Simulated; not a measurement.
# Rb2Fe4S6, a composed functional: a self-consistent calculation at fixed positions

Program: an electronic-structure code (development build), plane waves with its own PAW datasets. The cell matches entry 9013452 of the Crystallography Open Database, at 0.984 times its volume per atom.

## Input

Lengths are in Å, energies in eV and positions fractional. Keys for the starting density, mixing and convergence are left out.

```yaml
crystal:
  lattice:
    - [4.58455098, 5.59029611, 0.0]
    - [4.58455098, -5.59029611, 0.0]
    - [0.0, 0.0, -5.41482399]
  atoms:
    - { symbol: Rb, position: [0.6687, 0.3313, 0.75] }
    - { symbol: Rb, position: [0.3313, 0.6687, 0.25] }
    - { symbol: Fe, position: [0.8523, 0.8523, 0.0] }
    - { symbol: Fe, position: [0.1477, 0.1477, 0.5] }
    - { symbol: Fe, position: [0.1477, 0.1477, 0.0] }
    - { symbol: Fe, position: [0.8523, 0.8523, 0.5] }
    - { symbol: S, position: [0.1151, 0.8849, 0.75] }
    - { symbol: S, position: [0.8849, 0.1151, 0.25] }
    - { symbol: S, position: [0.6158, 0.8354, 0.75] }
    - { symbol: S, position: [0.3842, 0.1646, 0.25] }
    - { symbol: S, position: [0.8354, 0.6158, 0.25] }
    - { symbol: S, position: [0.1646, 0.3842, 0.75] }
kpoints:
  mp_grid: { grid: [3, 3, 4], shift: [0.0, 0.0, 0.5] }
magnetization:
  spin_polarized: false
scf:
  occupations: { method: fermi_dirac }
  lower_state_search: "off"
hamiltonian:
  pseudopotentials: { kind: paw }
  xc:
    exchange: { pbe: { weight: 1.0, kappa: 0.483, mu: 0.1707 } }
    correlation: lda
basis:
  ecutwfc: 420
```

## Result

- Free energy: -29945.0606 eV per cell, -2495.4217 eV per atom (its zero depends on the PAW datasets)
- Energy extrapolated to zero smearing: -29944.9089 eV per cell
- Valence electrons: 118
- k-points at the start of the run: 8
- Spin: not polarised

Electrons near each atom are the smooth valence density's integral over a sphere (radii in Å: Rb 1.40, Fe 1.40, S 1.32). The spheres may overlap, only waves up to 11 Å⁻¹ are summed, and the values aren't ionic charges.

| Atom | Electrons |
|---|---|
| Rb 1 | 7.45 |
| Rb 2 | 7.45 |
| Fe 3 | 16.12 |
| Fe 4 | 16.12 |
| Fe 5 | 16.12 |
| Fe 6 | 16.12 |
| S 7 | 5.45 |
| S 8 | 5.45 |
| S 9 | 5.43 |
| S 10 | 5.43 |
| S 11 | 5.43 |
| S 12 | 5.43 |

Long-wave Fourier components of the smooth valence density, as its integral over the cell times exp(-iG·r), in electrons:

| h k l | d, Å | Re | Im |
|---|---|---|---|
| 0 1 0 | 7.090 | 33.6 | 0.00 |
| 1 0 0 | 7.090 | 33.6 | 0.00 |
| 1 -1 0 | 5.590 | 54.9 | 0.00 |
| 1 1 0 | 4.585 | -11.0 | 0.00 |
| 0 1 1 | 4.303 | 3.38 | 0.00 |
| 0 1 -1 | 4.303 | -3.38 | 0.00 |
| 1 0 1 | 4.303 | -3.38 | 0.00 |
| 1 0 -1 | 4.303 | 3.38 | 0.00 |
| 1 -1 1 | 3.889 | 1.97 | 0.00 |
| 1 -1 -1 | 3.889 | -1.97 | 0.00 |
| 0 2 0 | 3.545 | -20.9 | 0.00 |
| 2 0 0 | 3.545 | -20.9 | 0.00 |
| 1 -2 0 | 3.453 | 36.5 | 0.00 |
| 2 -1 0 | 3.453 | 36.5 | 0.00 |

This state isn't known to be the ground state.
